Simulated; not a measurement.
# Ti2Sb4, PBEsol: a self-consistent calculation at fixed positions

Program: an electronic-structure code (development build), plane waves with its own PAW datasets. The cell is a known structure type with other elements put in, at an estimated volume. It was generated, and needn't be a real material.

## Input

Lengths are in Å, energies in eV and positions fractional. Keys for the starting density, mixing and convergence are left out.

```yaml
crystal:
  lattice:
    - [6.12235383, 0.0, 0.0]
    - [0.0, 6.98197187, 0.0]
    - [0.0, 0.0, 3.32298332]
  atoms:
    - { symbol: Ti, position: [0.0, 0.0, 0.0] }
    - { symbol: Ti, position: [0.5, 0.5, 0.5] }
    - { symbol: Sb, position: [0.1764, 0.3638, 0.0] }
    - { symbol: Sb, position: [0.8236, 0.6362, 0.0] }
    - { symbol: Sb, position: [0.6764, 0.1362, 0.5] }
    - { symbol: Sb, position: [0.3236, 0.8638, 0.5] }
kpoints:
  mp_grid: { grid: [3, 3, 5], shift: [0.5, 0.0, 0.5] }
magnetization:
  spin_polarized: false
scf:
  occupations: { method: fermi_dirac }
  lower_state_search: "off"
hamiltonian:
  pseudopotentials: { kind: paw }
  xc: pbesol
basis:
  ecutwfc: 420
```

## Result

- Free energy: -30581.0694 eV per cell, -5096.8449 eV per atom (its zero depends on the PAW datasets)
- Energy extrapolated to zero smearing: -30580.9245 eV per cell
- Valence electrons: 84
- k-points at the start of the run: 12
- Spin: not polarised

Electrons near each atom are the smooth valence density's integral over a sphere (radii in Å: Ti 1.40, Sb 1.40). The spheres may overlap, only waves up to 11 Å⁻¹ are summed, and the values aren't ionic charges.

| Atom | Electrons |
|---|---|
| Ti 1 | 10.93 |
| Ti 2 | 10.93 |
| Sb 3 | 13.20 |
| Sb 4 | 13.20 |
| Sb 5 | 13.20 |
| Sb 6 | 13.20 |

Long-wave Fourier components of the smooth valence density, as its integral over the cell times exp(-iG·r), in electrons:

| h k l | d, Å | Re | Im |
|---|---|---|---|
| 1 1 0 | 4.603 | 5.30 | 0.00 |
| 1 -1 0 | 4.603 | 5.30 | 0.00 |
| 0 2 0 | 3.491 | 10.6 | 0.00 |
| 2 0 0 | 3.061 | -7.02 | 0.00 |
| 1 2 0 | 3.033 | 31.7 | 0.00 |
| 1 -2 0 | 3.033 | -31.7 | 0.00 |
| 0 1 1 | 3.001 | -8.74 | 0.00 |
| 0 1 -1 | 3.001 | -8.74 | 0.00 |
| 1 0 1 | 2.921 | 29.7 | 0.00 |
| 1 0 -1 | 2.921 | 29.7 | 0.00 |
| 2 1 0 | 2.804 | -20.2 | 0.00 |
| 2 -1 0 | 2.804 | 20.2 | 0.00 |
| 1 1 1 | 2.694 | -21.8 | 0.00 |
| 1 1 -1 | 2.694 | -21.8 | 0.00 |

This state isn't known to be the ground state.
